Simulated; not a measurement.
# O8Lu2V2, r2SCAN: a self-consistent calculation at fixed positions

Program: an electronic-structure code (development build), plane waves with its own PAW datasets. The cell is strained, with displaced atoms. It was generated, and needn't be a real material.

## Input

Lengths are in Å, energies in eV and positions fractional. Keys for the starting density, mixing and convergence are left out.

```yaml
crystal:
  lattice:
    - [-3.38532578, 3.46729649, 3.0519125]
    - [3.41863032, -3.39625206, 3.00917315]
    - [3.40861922, 3.41954551, -2.97145669]
  atoms:
    - { symbol: O, position: [0.55016332, 0.34378036, 0.19491979] }
    - { symbol: O, position: [0.11446493, 0.41001129, 0.31702733] }
    - { symbol: O, position: [0.16720571, 0.34638635, 0.81336654] }
    - { symbol: O, position: [0.0998519, 0.78744112, 0.70231467] }
    - { symbol: O, position: [0.19763327, 0.87535314, 0.29257773] }
    - { symbol: O, position: [0.6495222, 0.45998878, 0.79863889] }
    - { symbol: O, position: [0.58583655, 0.8805215, 0.69862506] }
    - { symbol: O, position: [0.64664426, 0.84076411, 0.18464399] }
    - { symbol: Lu, position: [0.99894347, 0.00144859, 0.00947875] }
    - { symbol: Lu, position: [0.7390983, 0.25851888, 0.50762304] }
    - { symbol: V, position: [0.50515138, 0.52134672, 0.00190274] }
    - { symbol: V, position: [0.24876795, 0.75667049, 0.51686417] }
kpoints:
  mp_grid: { grid: [4, 4, 4], shift: [0.0, 0.5, 0.0] }
magnetization:
  spin_polarized: false
scf:
  occupations: { method: fermi_dirac }
  lower_state_search: "off"
hamiltonian:
  pseudopotentials: { kind: paw }
  xc: r2scan
total_charge: 1
basis:
  ecutwfc: 500
```

## Result

- Free energy: -39893.2783 eV per cell, -3324.4399 eV per atom (its zero depends on the PAW datasets)
- Energy extrapolated to zero smearing: -39893.1771 eV per cell
- Valence electrons: 123
- k-points at the start of the run: 32
- Spin: not polarised

Electrons near each atom are the smooth valence density's integral over a sphere (radii in Å: O 0.95, Lu 1.40, V 1.40). The spheres may overlap, only waves up to 11 Å⁻¹ are summed, and the values aren't ionic charges.

| Atom | Electrons |
|---|---|
| O 1 | 5.74 |
| O 2 | 5.78 |
| O 3 | 5.86 |
| O 4 | 5.96 |
| O 5 | 5.85 |
| O 6 | 5.86 |
| O 7 | 5.83 |
| O 8 | 6.02 |
| Lu 9 | 22.95 |
| Lu 10 | 22.97 |
| V 11 | 16.58 |
| V 12 | 16.54 |

Long-wave Fourier components of the smooth valence density, as its integral over the cell times exp(-iG·r), in electrons:

| h k l | d, Å | Re | Im |
|---|---|---|---|
| 0 0 1 | 4.864 | 0.83 | 0.97 |
| 1 -1 0 | 4.832 | 0.31 | -1.46 |
| 1 0 0 | 4.602 | 5.70 | 7.38 |
| 0 1 0 | 4.557 | 5.85 | -5.06 |
| 1 0 -1 | 4.508 | 8.74 | -5.73 |
| 0 1 -1 | 4.497 | 9.92 | 10.5 |
| 1 -1 1 | 3.443 | 58.9 | 1.67 |
| 1 -1 -1 | 3.413 | 58.5 | 5.39 |
| 1 1 -1 | 3.030 | -1.71 | -1.37 |
| 1 0 1 | 2.776 | 4.22 | -4.27 |
| 0 1 1 | 2.759 | 4.88 | 3.39 |
| 2 -1 0 | 2.753 | 6.80 | -3.56 |
| 2 -1 -1 | 2.725 | -0.58 | 3.85 |
| 1 -2 0 | 2.724 | 5.71 | -3.11 |

This state isn't known to be the ground state.
